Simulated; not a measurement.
# Cu2P2Li4, PBE: a self-consistent calculation at fixed positions

Program: an electronic-structure code (development build), plane waves with its own PAW datasets. The cell is a slab in vacuum. It was generated, and needn't be a real material.

## Input

Lengths are in Å, energies in eV and positions fractional. Keys for the starting density, mixing and convergence are left out.

```yaml
crystal:
  lattice:
    - [3.927353, 0.0, 0.0]
    - [2.097076, 8.562091, 0.0]
    - [0.0, 0.0, 12.156582]
  atoms:
    - { symbol: Cu, position: [0.888965, 0.202008, 0.068381] }
    - { symbol: Cu, position: [0.702981, 0.616741, 0.184267] }
    - { symbol: P, position: [0.980541, 0.121932, 0.231548] }
    - { symbol: P, position: [0.639165, 0.734631, 0.013171] }
    - { symbol: Li, position: [0.243202, 0.546176, 0.055572] }
    - { symbol: Li, position: [0.493212, 0.01335, 0.084792] }
    - { symbol: Li, position: [0.124443, 0.821863, 0.153743] }
    - { symbol: Li, position: [0.346955, 0.302485, 0.189889] }
kpoints:
  mp_grid: { grid: [5, 2, 1], shift: [0.0, 0.5, 0.0] }
magnetization:
  spin_polarized: false
scf:
  occupations: { method: fermi_dirac }
  lower_state_search: "off"
hamiltonian:
  pseudopotentials: { kind: paw }
  xc: pbe
basis:
  ecutwfc: 420
```

## Result

- Free energy: -15578.6198 eV per cell, -1947.3275 eV per atom (its zero depends on the PAW datasets)
- Energy extrapolated to zero smearing: -15578.5500 eV per cell
- Valence electrons: 60
- k-points at the start of the run: 5
- Spin: not polarised

Electrons near each atom are the smooth valence density's integral over a sphere (radii in Å: Cu 1.40, P 1.39, Li 1.40). The spheres may overlap, only waves up to 11 Å⁻¹ are summed, and the values aren't ionic charges.

| Atom | Electrons |
|---|---|
| Cu 1 | 18.49 |
| Cu 2 | 18.30 |
| P 3 | 4.43 |
| P 4 | 4.26 |
| Li 5 | 2.69 |
| Li 6 | 2.77 |
| Li 7 | 2.69 |
| Li 8 | 2.73 |

Long-wave Fourier components of the smooth valence density, as the integral over the cell of the density times exp(-iG·r), in electrons:

| h k l | d, Å | Re | Im |
|---|---|---|---|
| 0 0 1 | 12.157 | 37.5 | -37.3 |
| 0 1 0 | 8.562 | -4.85 | -3.36 |
| 0 1 1 | 7.000 | 0.64 | 0.48 |
| 0 1 -1 | 7.000 | -1.32 | -12.1 |
| 0 0 2 | 6.078 | 0.04 | -36.0 |
| 0 1 2 | 4.956 | 5.39 | -7.15 |
| 0 1 -2 | 4.956 | 11.8 | -14.9 |
| 0 2 0 | 4.281 | -13.9 | -28.0 |
| 0 0 3 | 4.052 | -12.4 | -12.3 |
| 0 2 1 | 4.038 | -31.7 | -10.6 |
| 0 2 -1 | 4.038 | 7.38 | -21.0 |
| 1 1 0 | 3.841 | 6.07 | -22.3 |
| 1 0 0 | 3.815 | 6.83 | 22.6 |
| 0 1 3 | 3.663 | -3.72 | -18.0 |

This state isn't known to be the ground state.
